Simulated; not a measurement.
# Tl2S4Al2, r2SCAN: a self-consistent calculation at fixed positions

Program: an electronic-structure code (development build), plane waves with its own PAW datasets. The cell is a known structure type with other elements put in, at an estimated volume. It was generated, and needn't be a real material.

## Input

Lengths are in Å, energies in eV and positions fractional. Keys for the starting density, mixing and convergence are left out.

```yaml
crystal:
  lattice:
    - [0.0, 0.0, 6.184914]
    - [3.975457, -3.975457, 3.092457]
    - [3.975457, 3.975457, -3.092457]
  atoms:
    - { symbol: Tl, position: [0.25, 0.0, 0.0] }
    - { symbol: Tl, position: [0.75, 0.0, 0.0] }
    - { symbol: S, position: [0.6667, 0.5, 0.8334] }
    - { symbol: S, position: [0.1667, 0.1666, 0.5] }
    - { symbol: S, position: [0.3333, 0.5, 0.1666] }
    - { symbol: S, position: [0.8333, 0.8334, 0.5] }
    - { symbol: Al, position: [0.75, 0.5, 0.5] }
    - { symbol: Al, position: [0.25, 0.5, 0.5] }
kpoints:
  mp_grid: { grid: [4, 3, 3], shift: [0.0, 0.0, 0.0] }
magnetization:
  spin_polarized: false
scf:
  occupations: { method: fermi_dirac }
  lower_state_search: "off"
hamiltonian:
  pseudopotentials: { kind: paw }
  xc: r2scan
basis:
  ecutwfc: 500
```

## Result

- Free energy: -27628.4975 eV per cell, -3453.5622 eV per atom (its zero depends on the PAW datasets)
- Energy extrapolated to zero smearing: -27628.4975 eV per cell
- Valence electrons: 56
- k-points at the start of the run: 14
- Spin: not polarised

Electrons near each atom are the smooth valence density's integral over a sphere (radii in Å: Tl 1.40, S 1.32, Al 1.40). The spheres may overlap, only waves up to 11 Å⁻¹ are summed, and the values aren't ionic charges.

| Atom | Electrons |
|---|---|
| Tl 1 | 11.18 |
| Tl 2 | 11.18 |
| S 3 | 5.29 |
| S 4 | 5.29 |
| S 5 | 5.29 |
| S 6 | 5.29 |
| Al 7 | 1.99 |
| Al 8 | 1.99 |

Long-wave Fourier components of the smooth valence density, as the integral over the cell of the density times exp(-iG·r), in electrons:

| h k l | d, Å | Re | Im |
|---|---|---|---|
| 0 1 0 | 5.622 | 12.8 | 0.00 |
| 0 0 1 | 5.622 | 12.8 | 0.00 |
| 0 1 1 | 3.975 | 12.1 | 0.00 |
| 0 1 -1 | 3.975 | 12.1 | 0.00 |
| 2 1 -1 | 3.092 | -3.87 | 0.00 |
| 1 1 1 | 3.083 | 8.39 | 0.00 |
| 1 -1 0 | 3.083 | 8.39 | 0.00 |
| 1 -1 -1 | 3.083 | -8.39 | 0.00 |
| 1 0 1 | 3.083 | -8.39 | 0.00 |
| 1 0 -2 | 3.083 | 8.39 | 0.00 |
| 1 2 0 | 3.083 | -8.39 | 0.00 |
| 1 2 -1 | 3.083 | 8.39 | 0.00 |
| 1 1 -2 | 3.083 | -8.39 | 0.00 |
| 0 2 0 | 2.811 | 15.6 | 0.00 |

This state isn't known to be the ground state.
